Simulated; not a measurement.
# O6Pr2Cr, PBE: a self-consistent calculation at fixed positions

Program: an electronic-structure code (development build), plane waves with its own PAW datasets. The cell is a crystal's, with a point defect. It was generated, and needn't be a real material.

## Input

Lengths are in Å, energies in eV and positions fractional. Keys for the starting density, mixing and convergence are left out.

```yaml
crystal:
  lattice:
    - [7.74242, -0.116022, 0.292795]
    - [-0.058011, 3.996374, -0.045395]
    - [0.146397, -0.045395, 3.959966]
  atoms:
    - { symbol: O, position: [0.255631, 0.485166, 0.027098] }
    - { symbol: O, position: [0.763704, 0.511698, 0.036268] }
    - { symbol: O, position: [0.999061, 0.459556, 0.506471] }
    - { symbol: O, position: [0.505369, 0.477038, 0.457014] }
    - { symbol: O, position: [0.248114, 0.967689, 0.52294] }
    - { symbol: O, position: [0.760853, 0.0007, 0.508189] }
    - { symbol: Pr, position: [0.002219, 0.982732, 0.019015] }
    - { symbol: Pr, position: [0.50247, 0.985229, 0.055087] }
    - { symbol: Cr, position: [0.752737, 0.514649, 0.531872] }
kpoints:
  mp_grid: { grid: [3, 5, 5], shift: [0.0, 0.5, 0.0] }
magnetization:
  spin_polarized: false
scf:
  occupations: { method: fermi_dirac }
  lower_state_search: "off"
hamiltonian:
  pseudopotentials: { kind: paw }
  xc: pbe
basis:
  ecutwfc: 420
```

## Result

- Free energy: -20653.4995 eV per cell, -2294.8333 eV per atom (its zero depends on the PAW datasets)
- Energy extrapolated to zero smearing: -20653.0072 eV per cell
- Valence electrons: 76
- k-points at the start of the run: 38
- Spin: not polarised

Electrons near each atom are the smooth valence density's integral over a sphere (radii in Å: O 0.95, Pr 1.40, Cr 1.40). The spheres may overlap, only waves up to 11 Å⁻¹ are summed, and the values aren't ionic charges.

| Atom | Electrons |
|---|---|
| O 1 | 5.34 |
| O 2 | 5.66 |
| O 3 | 5.52 |
| O 4 | 5.53 |
| O 5 | 5.36 |
| O 6 | 5.65 |
| Pr 7 | 10.16 |
| Pr 8 | 10.18 |
| Cr 9 | 14.24 |

Long-wave Fourier components of the smooth valence density, as its integral over the cell times exp(-iG·r), in electrons:

| h k l | d, Å | Re | Im |
|---|---|---|---|
| 1 0 0 | 7.724 | 0.99 | 13.0 |
| 0 1 0 | 3.994 | -5.71 | 1.40 |
| 0 0 1 | 3.951 | -6.12 | -3.55 |
| 2 0 0 | 3.862 | -5.85 | 1.46 |
| 1 0 1 | 3.628 | -1.34 | -7.22 |
| 1 -1 0 | 3.590 | 0.82 | -9.87 |
| 1 1 0 | 3.508 | -0.67 | -10.4 |
| 1 0 -1 | 3.416 | 1.02 | -12.9 |
| 2 0 1 | 2.870 | 10.5 | -4.17 |
| 0 1 -1 | 2.839 | 10.2 | 1.63 |
| 2 -1 0 | 2.817 | 10.6 | 1.33 |
| 0 1 1 | 2.780 | 9.51 | 0.35 |
| 2 1 0 | 2.738 | 10.1 | -3.12 |
| 1 -1 1 | 2.731 | 2.35 | 7.61 |

This state isn't known to be the ground state.
